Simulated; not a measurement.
# Y2CdSe2O6, PBE with spin-orbit coupling: a self-consistent calculation at fixed positions

Program: an electronic-structure code (development build), plane waves with its own PAW datasets. The cell is a known structure type with other elements put in, then strained and with its atoms displaced. It was generated, and needn't be a real material.

## Input

Lengths are in Å, energies in eV and positions fractional. Keys for the starting density, mixing and convergence are left out.

```yaml
crystal:
  lattice:
    - [5.780538, -0.103089, -0.079537]
    - [-2.979547, 4.874253, 0.028067]
    - [-0.028656, -3.230115, 6.148873]
  atoms:
    - { symbol: "Y", position: [0.845879, 0.67677, 0.444835] }
    - { symbol: "Y", position: [0.183167, 0.424622, 0.593478] }
    - { symbol: Cd, position: [0.994391, 0.976787, 0.010808] }
    - { symbol: Se, position: [0.670136, 0.304075, 0.884322] }
    - { symbol: Se, position: [0.338496, 0.746438, 0.132062] }
    - { symbol: O, position: [0.718544, 0.018895, 0.775394] }
    - { symbol: O, position: [0.725792, 0.505526, 0.782247] }
    - { symbol: O, position: [0.200758, 0.922276, 0.737179] }
    - { symbol: O, position: [0.242574, 0.9858, 0.216093] }
    - { symbol: O, position: [0.741006, 0.966058, 0.236176] }
    - { symbol: O, position: [0.232978, 0.467762, 0.245031] }
kpoints:
  mp_grid: { grid: [4, 4, 3], shift: [0.5, 0.5, 0.0] }
magnetization:
  noncollinear: true
  spin_orbit: true
scf:
  occupations: { method: methfessel_paxton, width: 0.279 }
hamiltonian:
  pseudopotentials: { kind: paw_fr }
  xc: pbe
basis:
  ecutwfc: 420
```

## Result

- Free energy: -30291.5312 eV per cell, -2753.7756 eV per atom (its zero depends on the PAW datasets)
- Energy extrapolated to zero smearing: -30291.5216 eV per cell
- Valence electrons: 110
- k-points at the start of the run: 24
- Spin: spinor wavefunctions, with every site's spin moment under 0.01 μB

Electrons near each atom are the smooth valence density's integral over a sphere (radii in Å: Y 1.40, Cd 1.40, Se 1.40, O 0.95). The spheres may overlap, only waves up to 11 Å⁻¹ are summed, and the values aren't ionic charges.

| Atom | Electrons |
|---|---|
| Y 1 | 8.84 |
| Y 2 | 8.75 |
| Cd 3 | 19.17 |
| Se 4 | 17.35 |
| Se 5 | 16.22 |
| O 6 | 5.75 |
| O 7 | 6.13 |
| O 8 | 5.60 |
| O 9 | 5.86 |
| O 10 | 5.62 |
| O 11 | 5.64 |

Long-wave Fourier components of the smooth valence density, as its integral over the cell times exp(-iG·r), in electrons:

| h k l | d, Å | Re | Im |
|---|---|---|---|
| 0 0 1 | 6.139 | 26.0 | -0.41 |
| 1 -1 0 | 4.885 | 0.33 | -3.72 |
| 1 0 0 | 4.684 | 11.2 | 0.34 |
| 0 1 -1 | 4.670 | 1.72 | 5.11 |
| 1 -1 1 | 4.379 | 14.7 | -7.19 |
| 1 0 -1 | 4.358 | 20.1 | 3.63 |
| 0 1 0 | 4.261 | 11.7 | 8.76 |
| 1 -1 -1 | 3.436 | -15.9 | -1.86 |
| 0 1 -2 | 3.339 | -16.3 | 6.25 |
| 1 0 1 | 3.304 | -17.4 | 2.08 |
| 0 0 2 | 3.070 | -5.50 | -3.86 |
| 1 0 -2 | 2.978 | 46.4 | 6.30 |
| 1 -1 2 | 2.943 | 35.0 | -3.43 |
| 0 1 1 | 2.919 | 32.4 | -5.96 |

A later search on this cell and these settings reached a state 15 meV per atom lower, so the state above isn't the ground state.
